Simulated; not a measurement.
# Ni5Ce, RPBE: a self-consistent calculation at fixed positions

Program: an electronic-structure code (development build), plane waves with its own PAW datasets. The cell is a known structure type with other elements put in, at an estimated volume. It was generated, and needn't be a real material.

## Input

Lengths are in Å, energies in eV and positions fractional. Keys for the starting density, mixing and convergence are left out.

```yaml
crystal:
  lattice:
    - [4.99962, 0.0, 0.0]
    - [-2.49981, 4.329803, 0.0]
    - [0.0, 0.0, 4.086754]
  atoms:
    - { symbol: Ni, position: [0.5, 0.0, 0.5] }
    - { symbol: Ni, position: [0.5, 0.5, 0.5] }
    - { symbol: Ni, position: [0.0, 0.5, 0.5] }
    - { symbol: Ce, position: [0.0, 0.0, 0.0] }
    - { symbol: Ni, position: [0.3333, 0.6667, 0.0] }
    - { symbol: Ni, position: [0.6666, 0.3333, 0.0] }
kpoints:
  mp_grid: { grid: [4, 4, 5], shift: [0.0, 0.0, 0.5] }
magnetization:
  spin_polarized: false
scf:
  occupations: { method: gaussian, width: 0.035 }
  lower_state_search: "off"
hamiltonian:
  pseudopotentials: { kind: paw }
  xc: rpbe
basis:
  ecutwfc: 420
```

## Result

- Free energy: -35810.9714 eV per cell, -5968.4952 eV per atom (its zero depends on the PAW datasets)
- Energy extrapolated to zero smearing: -35810.9659 eV per cell
- Valence electrons: 102
- k-points at the start of the run: 21
- Spin: not polarised

Electrons near each atom are the smooth valence density's integral over a sphere (radii in Å: Ni 1.38, Ce 1.40). The spheres may overlap, only waves up to 11 Å⁻¹ are summed, and the values aren't ionic charges.

| Atom | Electrons |
|---|---|
| Ni 1 | 17.79 |
| Ni 2 | 17.79 |
| Ni 3 | 17.79 |
| Ce 4 | 9.35 |
| Ni 5 | 17.75 |
| Ni 6 | 17.75 |

Long-wave Fourier components of the smooth valence density, as its integral over the cell times exp(-iG·r), in electrons:

| h k l | d, Å | Re | Im |
|---|---|---|---|
| 0 1 0 | 4.330 | -23.9 | 0.00 |
| 1 0 0 | 4.330 | -23.9 | 0.00 |
| 1 -1 0 | 4.330 | -23.9 | 0.00 |
| 0 0 1 | 4.087 | -8.38 | 0.00 |
| 0 1 1 | 2.972 | 4.48 | 0.00 |
| 0 1 -1 | 2.972 | 4.48 | 0.00 |
| 1 0 1 | 2.972 | 4.47 | 0.00 |
| 1 0 -1 | 2.972 | 4.47 | 0.00 |
| 1 -1 1 | 2.972 | 4.47 | 0.00 |
| 1 -1 -1 | 2.972 | 4.47 | 0.00 |
| 1 1 0 | 2.500 | 15.3 | 0.01 |
| 1 -2 0 | 2.500 | 15.3 | 0.01 |
| 2 -1 0 | 2.500 | 15.3 | 0.02 |
| 0 2 0 | 2.165 | 24.2 | 0.00 |

This state isn't known to be the ground state.
